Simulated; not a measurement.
# TbO3BrBi2, r2SCAN: a self-consistent calculation at fixed positions

Program: an electronic-structure code (development build), plane waves with its own PAW datasets. The cell is a crystal's, with a point defect. It was generated, and needn't be a real material.

## Input

Lengths are in Å, energies in eV and positions fractional. Keys for the starting density, mixing and convergence are left out.

```yaml
crystal:
  lattice:
    - [3.870727, 0.075807, 0.047061]
    - [0.075807, 3.907152, 0.085786]
    - [0.111064, 0.202455, 9.541299]
  atoms:
    - { symbol: Tb, position: [0.005064, 0.990529, 0.012122] }
    - { symbol: O, position: [0.48632, 0.027979, 0.835008] }
    - { symbol: O, position: [0.511151, 0.981356, 0.152085] }
    - { symbol: O, position: [0.001303, 0.507847, 0.151912] }
    - { symbol: Br, position: [0.983368, 0.042483, 0.489473] }
    - { symbol: Bi, position: [0.486617, 0.500048, 0.735965] }
    - { symbol: Bi, position: [0.463231, 0.513894, 0.272987] }
kpoints:
  mp_grid: { grid: [5, 5, 2], shift: [0.0, 0.5, 0.0] }
magnetization:
  spin_polarized: false
scf:
  occupations: { method: fermi_dirac, width: 0.0143 }
  lower_state_search: standard
hamiltonian:
  pseudopotentials: { kind: paw }
  xc: r2scan
basis:
  ecutwfc: 500
```

## Result

- Free energy: -39276.3895 eV per cell, -5610.9128 eV per atom (its zero depends on the PAW datasets)
- Energy extrapolated to zero smearing: -39276.3874 eV per cell
- Valence electrons: 74
- k-points at the start of the run: 26
- Spin: not polarised

Electrons near each atom are the smooth valence density's integral over a sphere (radii in Å: Tb 1.40, O 0.95, Br 1.40, Bi 1.40). The spheres may overlap, only waves up to 11 Å⁻¹ are summed, and the values aren't ionic charges.

| Atom | Electrons |
|---|---|
| Tb 1 | 16.78 |
| O 2 | 5.71 |
| O 3 | 5.74 |
| O 4 | 5.74 |
| Br 5 | 6.08 |
| Bi 6 | 12.79 |
| Bi 7 | 12.70 |

Long-wave Fourier components of the smooth valence density, as its integral over the cell times exp(-iG·r), in electrons:

| h k l | d, Å | Re | Im |
|---|---|---|---|
| 0 0 1 | 9.533 | 17.8 | -6.15 |
| 0 0 2 | 4.766 | -8.06 | -5.92 |
| 0 1 0 | 3.902 | 3.10 | 0.54 |
| 1 0 0 | 3.868 | -6.40 | -3.16 |
| 0 1 1 | 3.666 | 16.3 | 4.46 |
| 1 0 1 | 3.612 | 8.26 | -6.27 |
| 0 1 -1 | 3.559 | 11.9 | -1.00 |
| 1 0 -1 | 3.556 | 9.56 | 5.23 |
| 0 0 3 | 3.178 | 0.53 | -6.39 |
| 0 1 2 | 3.084 | 29.7 | 1.02 |
| 1 0 2 | 3.037 | 32.7 | -3.82 |
| 1 0 -2 | 2.971 | 30.2 | 8.44 |
| 0 1 -2 | 2.958 | 25.5 | -2.24 |
| 1 1 0 | 2.801 | 14.8 | 1.98 |

This state isn't known to be the ground state.
